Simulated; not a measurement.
# Na4Si2Se6, a composed functional: a self-consistent calculation at fixed positions

Program: an electronic-structure code (development build), plane waves with its own PAW datasets. The cell is a known structure type with other elements put in, then strained and with its atoms displaced. It was generated, and needn't be a real material.

## Input

Lengths are in Å, energies in eV and positions fractional. Keys for the starting density, mixing and convergence are left out.

```yaml
crystal:
  lattice:
    - [6.675251, 0.031906, -0.054558]
    - [3.309958, -5.872846, 0.002919]
    - [2.309613, 0.045326, -6.605547]
  atoms:
    - { symbol: Na, position: [0.992272, 0.99718, 0.996693] }
    - { symbol: Na, position: [0.15538, 0.685745, 0.495478] }
    - { symbol: Na, position: [0.861537, 0.314352, 0.486681] }
    - { symbol: Si, position: [0.65712, 0.676435, 0.995183] }
    - { symbol: Si, position: [0.336689, 0.337872, 0.995605] }
    - { symbol: Na, position: [0.505156, 0.987718, 0.493522] }
    - { symbol: Se, position: [0.925795, 0.641504, 0.221665] }
    - { symbol: Se, position: [0.435001, 0.641723, 0.778111] }
    - { symbol: Se, position: [0.066321, 0.358991, 0.779675] }
    - { symbol: Se, position: [0.569508, 0.350812, 0.226006] }
    - { symbol: Se, position: [0.289591, 0.989946, 0.220376] }
    - { symbol: Se, position: [0.721349, 0.997961, 0.762781] }
kpoints:
  mp_grid: { grid: [3, 3, 3], shift: [0.0, 0.5, 0.0] }
magnetization:
  spin_polarized: false
scf:
  occupations: { method: fermi_dirac, width: 0.1051 }
  lower_state_search: "off"
hamiltonian:
  pseudopotentials: { kind: paw }
  xc: { exchange: { rpw86: 0.26, pbe: 0.74 }, correlation: lyp }
basis:
  ecutwfc: 420
```

## Result

- Free energy: -40112.1093 eV per cell, -3342.6758 eV per atom (its zero depends on the PAW datasets)
- Energy extrapolated to zero smearing: -40112.0992 eV per cell
- Valence electrons: 140
- k-points at the start of the run: 14
- Spin: not polarised

Electrons near each atom are the smooth valence density's integral over a sphere (radii in Å: Na 1.40, Si 1.40, Se 1.40). The spheres may overlap, only waves up to 11 Å⁻¹ are summed, and the values aren't ionic charges.

| Atom | Electrons |
|---|---|
| Na 1 | 8.40 |
| Na 2 | 8.33 |
| Na 3 | 8.34 |
| Si 4 | 3.08 |
| Si 5 | 3.01 |
| Na 6 | 8.37 |
| Se 7 | 15.07 |
| Se 8 | 15.08 |
| Se 9 | 15.04 |
| Se 10 | 15.04 |
| Se 11 | 15.09 |
| Se 12 | 15.06 |

Long-wave Fourier components of the smooth valence density, as its integral over the cell times exp(-iG·r), in electrons:

| h k l | d, Å | Re | Im |
|---|---|---|---|
| 0 0 1 | 6.586 | 3.54 | -0.81 |
| 0 1 0 | 5.888 | 0.14 | 1.59 |
| 1 0 0 | 5.556 | 0.61 | 1.30 |
| 1 1 0 | 5.531 | -0.48 | -0.54 |
| 1 0 1 | 5.073 | -0.31 | 0.11 |
| 1 1 1 | 5.020 | 1.74 | -0.19 |
| 0 1 -1 | 4.412 | 2.07 | 0.02 |
| 0 1 1 | 4.368 | 1.72 | -0.22 |
| 1 1 -1 | 3.732 | 7.17 | -0.56 |
| 1 0 -1 | 3.726 | 6.99 | -1.52 |
| 1 -1 0 | 3.337 | -16.5 | 1.87 |
| 1 2 0 | 3.321 | -13.3 | 0.14 |
| 1 0 2 | 3.307 | 12.2 | -0.65 |
| 2 1 1 | 3.302 | -14.5 | 1.38 |

This state isn't known to be the ground state.
